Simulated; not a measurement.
# Ag5Ba2LaS6, PBE: a self-consistent calculation at fixed positions

Program: an electronic-structure code (development build), plane waves with its own PAW datasets. The cell is a slab in vacuum. It was generated, and needn't be a real material.

## Input

Lengths are in Å, energies in eV and positions fractional. Keys for the starting density, mixing and convergence are left out.

```yaml
crystal:
  lattice:
    - [7.364587, 0.0, 0.0]
    - [-0.956613, -11.27058, 0.0]
    - [0.0, 0.0, 20.98144375]
  atoms:
    - { symbol: Ag, position: [0.910759, 0.751705, 0.45398505] }
    - { symbol: Ag, position: [0.986159, 0.257457, 0.46725671] }
    - { symbol: Ag, position: [0.948819, 0.003442, 0.45305644] }
    - { symbol: Ba, position: [0.489643, 0.292963, 0.41145763] }
    - { symbol: Ba, position: [0.406501, 0.703104, 0.50940519] }
    - { symbol: La, position: [0.851247, 0.501292, 0.55920798] }
    - { symbol: S, position: [0.666537, 0.90209, 0.42964793] }
    - { symbol: S, position: [0.244229, 0.102867, 0.48985866] }
    - { symbol: S, position: [0.699505, 0.556461, 0.43196422] }
    - { symbol: S, position: [0.192764, 0.446738, 0.48271135] }
    - { symbol: Ag, position: [0.139539, 0.974136, 0.58854237] }
    - { symbol: Ag, position: [0.588061, 0.038162, 0.52775875] }
    - { symbol: S, position: [0.013922, 0.739755, 0.57493821] }
    - { symbol: S, position: [0.705431, 0.256672, 0.54087689] }
kpoints:
  mp_grid: { grid: [3, 2, 1], shift: [0.5, 0.0, 0.0] }
magnetization:
  spin_polarized: false
scf:
  occupations: { method: fermi_dirac }
hamiltonian:
  pseudopotentials: { kind: paw }
  xc: pbe
basis:
  ecutwfc: 420
efield:
  axis: 3
  dipole_correction: true
```

## Result

- Free energy: -61522.1947 eV per cell, -4394.4425 eV per atom (its zero depends on the PAW datasets)
- Energy extrapolated to zero smearing: -61522.1903 eV per cell
- Valence electrons: 162
- k-points at the start of the run: 4
- Spin: not polarised

Electrons near each atom are the smooth valence density's integral over a sphere (radii in Å: Ag 1.40, Ba 1.40, La 1.40, S 1.32). The spheres may overlap, only waves up to 11 Å⁻¹ are summed, and the values aren't ionic charges.

| Atom | Electrons |
|---|---|
| Ag 1 | 17.95 |
| Ag 2 | 17.98 |
| Ag 3 | 18.10 |
| Ba 4 | 7.30 |
| Ba 5 | 7.30 |
| La 6 | 8.11 |
| S 7 | 5.26 |
| S 8 | 5.22 |
| S 9 | 5.20 |
| S 10 | 5.21 |
| Ag 11 | 17.83 |
| Ag 12 | 17.91 |
| S 13 | 5.21 |
| S 14 | 5.26 |

Long-wave Fourier components of the smooth valence density, as its integral over the cell times exp(-iG·r), in electrons:

| h k l | d, Å | Re | Im |
|---|---|---|---|
| 0 0 1 | 20.981 | -150 | -4.01 |
| 0 1 0 | 11.271 | 36.6 | -1.67 |
| 0 0 2 | 10.491 | 120 | 8.49 |
| 0 1 1 | 9.929 | -37.2 | 7.56 |
| 0 1 -1 | 9.929 | -30.4 | -3.14 |
| 0 1 2 | 7.679 | 31.2 | -12.0 |
| 0 1 -2 | 7.679 | 21.1 | 4.54 |
| 1 0 0 | 7.338 | 38.0 | 18.5 |
| 0 0 3 | 6.994 | -78.8 | -13.6 |
| 1 0 1 | 6.927 | -25.5 | -18.2 |
| 1 0 -1 | 6.927 | -45.0 | -18.0 |
| 1 -1 0 | 6.402 | 12.0 | -12.2 |
| 1 -1 1 | 6.123 | 0.05 | -3.51 |
| 1 -1 -1 | 6.123 | -19.7 | 19.5 |

This state isn't known to be the ground state.
